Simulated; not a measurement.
# Am2O4, r2SCAN +U: a self-consistent calculation at fixed positions

Program: an electronic-structure code (development build), plane waves with its own PAW datasets. The cell is a known structure type with other elements put in, at an estimated volume. It was generated, and needn't be a real material.

## Input

Lengths are in Å, energies in eV and positions fractional. Keys for the starting density, mixing and convergence are left out.

```yaml
crystal:
  lattice:
    - [2.6930883, 2.6930883, 0.0]
    - [-2.6930883, 2.6930883, 0.0]
    - [0.0, 0.0, 5.38617659]
  atoms:
    - { symbol: Am, position: [0.0, 0.0, 0.0], spin: 5.0 }
    - { symbol: Am, position: [0.5, 0.5, 0.5], spin: 5.0 }
    - { symbol: O, position: [0.5, 0.0, 0.25] }
    - { symbol: O, position: [0.0, 0.5, 0.75] }
    - { symbol: O, position: [0.5, 0.0, 0.75] }
    - { symbol: O, position: [0.0, 0.5, 0.25] }
kpoints:
  mp_grid: { grid: [5, 5, 4], shift: [0.0, 0.0, 0.0] }
magnetization:
  spin_polarized: true
scf:
  occupations: { method: gaussian, width: 0.054 }
hamiltonian:
  pseudopotentials: { kind: paw }
  xc: r2scan
  hubbard:
    projectors: all-electron-ortho-atomic
    sites: [{ species: Am, l: f, u_eff: 3.34 }]
basis:
  ecutwfc: 500
```

## Result

- Free energy: -33522.0152 eV per cell, -5587.0025 eV per atom (its zero depends on the PAW datasets)
- Energy extrapolated to zero smearing: -33522.0152 eV per cell
- Valence electrons: 58
- k-points at the start of the run: 51 (the crystal's symmetry wasn't imposed)
- Spin: collinear
- Total spin moment of the cell: about 10.0 μB

Electrons near each atom are the smooth valence density's integral over a sphere (radii in Å: Am 1.40, O 0.95). The spheres may overlap, only waves up to 11 Å⁻¹ are summed, and the values aren't ionic charges. The spin moments are the program's own, from other spheres that don't overlap.

| Atom | Electrons | Spin moment, μB |
|---|---|---|
| Am 1 | 14.27 | 4.78 |
| Am 2 | 14.27 | 4.78 |
| O 3 | 5.76 | -0.11 |
| O 4 | 5.76 | -0.11 |
| O 5 | 5.76 | -0.11 |
| O 6 | 5.76 | -0.11 |

Long-wave Fourier components of the smooth valence density, as the integral over the cell of the density times exp(-iG·r), in electrons:

| h k l | d, Å | Re | Im |
|---|---|---|---|
| 0 1 1 | 3.110 | 17.7 | 0.00 |
| 0 1 -1 | 3.110 | 17.7 | 0.00 |
| 1 0 1 | 3.110 | 17.7 | 0.00 |
| 1 0 -1 | 3.110 | 17.7 | 0.00 |
| 1 1 0 | 2.693 | -2.10 | 0.00 |
| 1 -1 0 | 2.693 | -2.10 | 0.00 |
| 0 0 2 | 2.693 | -2.10 | 0.00 |
| 0 2 0 | 1.904 | 19.5 | 0.00 |
| 2 0 0 | 1.904 | 19.4 | 0.00 |
| 1 1 2 | 1.904 | 19.5 | 0.00 |
| 1 1 -2 | 1.904 | 19.5 | 0.00 |
| 1 -1 2 | 1.904 | 19.5 | 0.00 |
| 1 -1 -2 | 1.904 | 19.5 | 0.00 |
| 0 2 1 | 1.795 | 0.05 | 0.00 |

This state isn't known to be the ground state. An open f shell has many self-consistent states, and a run often ends in a higher one.
